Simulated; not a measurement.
# Bi2NdIO4F, PBE: a self-consistent calculation at fixed positions

Program: an electronic-structure code (development build), plane waves with its own PAW datasets. The cell is a crystal's, with a point defect. It was generated, and needn't be a real material.

## Input

Lengths are in Å, energies in eV and positions fractional. Keys for the starting density, mixing and convergence are left out.

```yaml
crystal:
  lattice:
    - [4.15255, -0.132019, 0.066003]
    - [-0.132019, 3.979032, 0.023841]
    - [0.160207, 0.057868, 9.863985]
  atoms:
    - { symbol: Bi, position: [0.470362, 0.473511, 0.751508] }
    - { symbol: Bi, position: [0.566155, 0.486599, 0.280812] }
    - { symbol: Nd, position: [0.942108, 0.96915, 0.994119] }
    - { symbol: I, position: [0.023455, 0.985468, 0.48942] }
    - { symbol: O, position: [0.470775, 0.092492, 0.871697] }
    - { symbol: O, position: [0.986453, 0.4328, 0.83963] }
    - { symbol: O, position: [0.457563, 0.028034, 0.143471] }
    - { symbol: O, position: [0.949407, 0.480836, 0.126139] }
    - { symbol: F, position: [0.526927, 0.733618, 0.5202] }
kpoints:
  mp_grid: { grid: [4, 5, 2], shift: [0.0, 0.5, 0.5] }
magnetization:
  spin_polarized: false
scf:
  occupations: { method: fermi_dirac }
  lower_state_search: "off"
hamiltonian:
  pseudopotentials: { kind: paw }
  xc: pbe
basis:
  ecutwfc: 420
```

## Result

- Free energy: -42714.0075 eV per cell, -4746.0008 eV per atom (its zero depends on the PAW datasets)
- Energy extrapolated to zero smearing: -42713.7049 eV per cell
- Valence electrons: 92
- k-points at the start of the run: 20
- Spin: not polarised

Electrons near each atom are the smooth valence density's integral over a sphere (radii in Å: Bi 1.40, Nd 1.40, I 1.40, O 0.95, F 0.96). The spheres may overlap, only waves up to 11 Å⁻¹ are summed, and the values aren't ionic charges.

| Atom | Electrons |
|---|---|
| Bi 1 | 12.97 |
| Bi 2 | 12.59 |
| Nd 3 | 11.47 |
| I 4 | 15.06 |
| O 5 | 5.76 |
| O 6 | 5.66 |
| O 7 | 5.54 |
| O 8 | 5.62 |
| F 9 | 6.72 |

Long-wave Fourier components of the smooth valence density, as its integral over the cell times exp(-iG·r), in electrons:

| h k l | d, Å | Re | Im |
|---|---|---|---|
| 0 0 1 | 9.860 | 2.41 | 0.90 |
| 0 0 2 | 4.930 | 4.19 | 4.96 |
| 1 0 0 | 4.144 | -4.55 | 4.31 |
| 0 1 0 | 3.973 | 0.01 | -0.13 |
| 1 0 1 | 3.866 | 8.74 | 1.92 |
| 1 0 -1 | 3.777 | -2.47 | 3.81 |
| 0 1 1 | 3.702 | 1.39 | -11.1 |
| 0 1 -1 | 3.668 | -3.87 | -7.35 |
| 0 0 3 | 3.287 | -20.3 | -2.34 |
| 1 0 2 | 3.225 | 26.1 | 0.29 |
| 1 0 -2 | 3.122 | 25.6 | 0.59 |
| 0 1 2 | 3.114 | 37.0 | 9.63 |
| 0 1 -2 | 3.073 | 27.7 | 11.3 |
| 1 -1 0 | 2.966 | 16.1 | -4.02 |

This state isn't known to be the ground state.
